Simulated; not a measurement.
# Y2Si2Sm2, r2SCAN: a self-consistent calculation at fixed positions

Program: an electronic-structure code (development build), plane waves with its own PAW datasets. The cell is a known structure type with other elements put in, then strained and with its atoms displaced. It was generated, and needn't be a real material.

## Input

Lengths are in Å, energies in eV and positions fractional. Keys for the starting density, mixing and convergence are left out.

```yaml
crystal:
  lattice:
    - [-0.001007, 4.336135, -0.000328]
    - [4.333469, -0.001007, 0.000335]
    - [2.165619, 2.168164, -7.924132]
  atoms:
    - { symbol: "Y", position: [0.516366, 0.000293, 0.019418] }
    - { symbol: "Y", position: [0.021888, 0.485782, 0.993792] }
    - { symbol: Si, position: [0.116, 0.149231, 0.75844] }
    - { symbol: Si, position: [0.890771, 0.889296, 0.239287] }
    - { symbol: Sm, position: [0.332752, 0.373279, 0.341862], spin: 5.0 }
    - { symbol: Sm, position: [0.648763, 0.674455, 0.64394], spin: 5.0 }
kpoints:
  mp_grid: { grid: [4, 4, 3], shift: [0.0, 0.5, 0.5] }
magnetization:
  spin_polarized: true
scf:
  occupations: { method: fermi_dirac, width: 0.0144 }
hamiltonian:
  pseudopotentials: { kind: paw }
  xc: r2scan
basis:
  ecutwfc: 500
```

## Result

- Free energy: -25516.4547 eV per cell, -4252.7424 eV per atom (its zero depends on the PAW datasets)
- Energy extrapolated to zero smearing: -25516.4501 eV per cell
- Valence electrons: 62
- k-points at the start of the run: 24
- Spin: collinear
- Total spin moment of the cell: about 12.0 μB

Electrons near each atom are the smooth valence density's integral over a sphere (radii in Å: Y 1.40, Si 1.40, Sm 1.40). The spheres may overlap, only waves up to 11 Å⁻¹ are summed, and the values aren't ionic charges. The spin moments are the program's own, from other spheres that don't overlap.

| Atom | Electrons | Spin moment, μB |
|---|---|---|
| Y 1 | 9.14 | 0.05 |
| Y 2 | 9.14 | 0.05 |
| Si 3 | 3.40 | -0.09 |
| Si 4 | 3.49 | -0.09 |
| Sm 5 | 13.74 | 5.66 |
| Sm 6 | 13.70 | 5.60 |

Long-wave Fourier components of the smooth valence density, as its integral over the cell times exp(-iG·r), in electrons:

| h k l | d, Å | Re | Im |
|---|---|---|---|
| 0 0 1 | 7.924 | 3.04 | -1.54 |
| 1 0 1 | 4.183 | -4.91 | 0.05 |
| 1 0 0 | 4.182 | -8.96 | -1.02 |
| 0 1 0 | 4.180 | -10.0 | 0.90 |
| 0 1 1 | 4.180 | -3.75 | -1.46 |
| 0 0 2 | 3.962 | 2.39 | -1.84 |
| 1 0 2 | 3.352 | 16.7 | 4.45 |
| 1 0 -1 | 3.351 | 17.2 | -0.85 |
| 0 1 -1 | 3.351 | 16.7 | -3.01 |
| 0 1 2 | 3.350 | 16.4 | -3.41 |
| 1 -1 0 | 3.066 | 9.29 | 5.64 |
| 1 1 1 | 3.064 | 9.05 | 0.08 |
| 1 -1 1 | 2.860 | -18.5 | -0.22 |
| 1 -1 -1 | 2.859 | -19.5 | -0.39 |

This state isn't known to be the ground state. An open f shell has many self-consistent states, and a run often ends in a higher one.
